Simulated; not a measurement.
# Er2F2O2, ωPBEh: a self-consistent calculation at fixed positions

Program: an electronic-structure code (development build), plane waves with its own PAW datasets. The cell is a known structure type with other elements put in, at an estimated volume. It was generated, and needn't be a real material.

## Input

Lengths are in Å, energies in eV and positions fractional. Keys for the starting density, mixing and convergence are left out.

```yaml
crystal:
  lattice:
    - [3.737127, 0.0, 0.0]
    - [-1.868564, 3.236449, 0.0]
    - [-1.868564, 1.078816, 6.197381]
  atoms:
    - { symbol: Er, position: [0.2412, 0.7588, 0.7236], spin: 3.0 }
    - { symbol: Er, position: [0.7588, 0.2412, 0.2764], spin: -3.0 }
    - { symbol: F, position: [0.372, 0.628, 0.116] }
    - { symbol: F, position: [0.628, 0.372, 0.884] }
    - { symbol: O, position: [0.117, 0.883, 0.351] }
    - { symbol: O, position: [0.883, 0.117, 0.649] }
kpoints:
  mp_grid: { grid: [6, 6, 3], shift: [0, 0, 0] }
magnetization:
  spin_polarized: true
scf:
  occupations: { method: fermi_dirac }
hamiltonian:
  pseudopotentials: { kind: paw }
  xc: wpbeh
basis:
  ecutwfc: 420
```

## Result

- Free energy: -26923.6264 eV per cell, -4487.2711 eV per atom (its zero depends on the PAW datasets)
- Energy extrapolated to zero smearing: -26923.6264 eV per cell
- Valence electrons: 70
- k-points at the start of the run: 34
- Spin: collinear
- Total spin moment of the cell: about 0.0 μB

Electrons near each atom are the smooth valence density's integral over a sphere (radii in Å: Er 1.40, F 0.96, O 0.95). The spheres may overlap, only waves up to 11 Å⁻¹ are summed, and the values aren't ionic charges. The spin moments are the program's own, from other spheres that don't overlap.

| Atom | Electrons | Spin moment, μB |
|---|---|---|
| Er 1 | 19.97 | 2.96 |
| Er 2 | 19.97 | -2.96 |
| F 3 | 6.80 | -0.01 |
| F 4 | 6.80 | 0.01 |
| O 5 | 5.83 | 0.01 |
| O 6 | 5.83 | -0.01 |

Long-wave Fourier components of the smooth valence density, as its integral over the cell times exp(-iG·r), in electrons:

| h k l | d, Å | Re | Im |
|---|---|---|---|
| 0 0 1 | 6.197 | -3.27 | 0.00 |
| 1 0 0 | 3.188 | 0.92 | 0.00 |
| 1 -1 -1 | 3.188 | 0.92 | 0.00 |
| 0 1 0 | 3.188 | 0.92 | 0.00 |
| 0 0 2 | 3.099 | -29.4 | 0.00 |
| 1 0 -1 | 3.057 | -28.5 | 0.00 |
| 1 -1 0 | 3.057 | -28.5 | 0.00 |
| 0 1 1 | 3.057 | -28.5 | 0.00 |
| 0 1 -1 | 2.656 | 7.17 | 0.00 |
| 1 0 1 | 2.656 | 7.17 | 0.00 |
| 1 -1 -2 | 2.656 | 7.17 | 0.00 |
| 1 0 -2 | 2.441 | 6.21 | 0.00 |
| 1 -1 1 | 2.441 | 6.21 | 0.00 |
| 0 1 2 | 2.441 | 6.21 | 0.00 |

This state isn't known to be the ground state. A hybrid can settle in a wrong state on a partly filled d or f shell, so these values are doubtful.
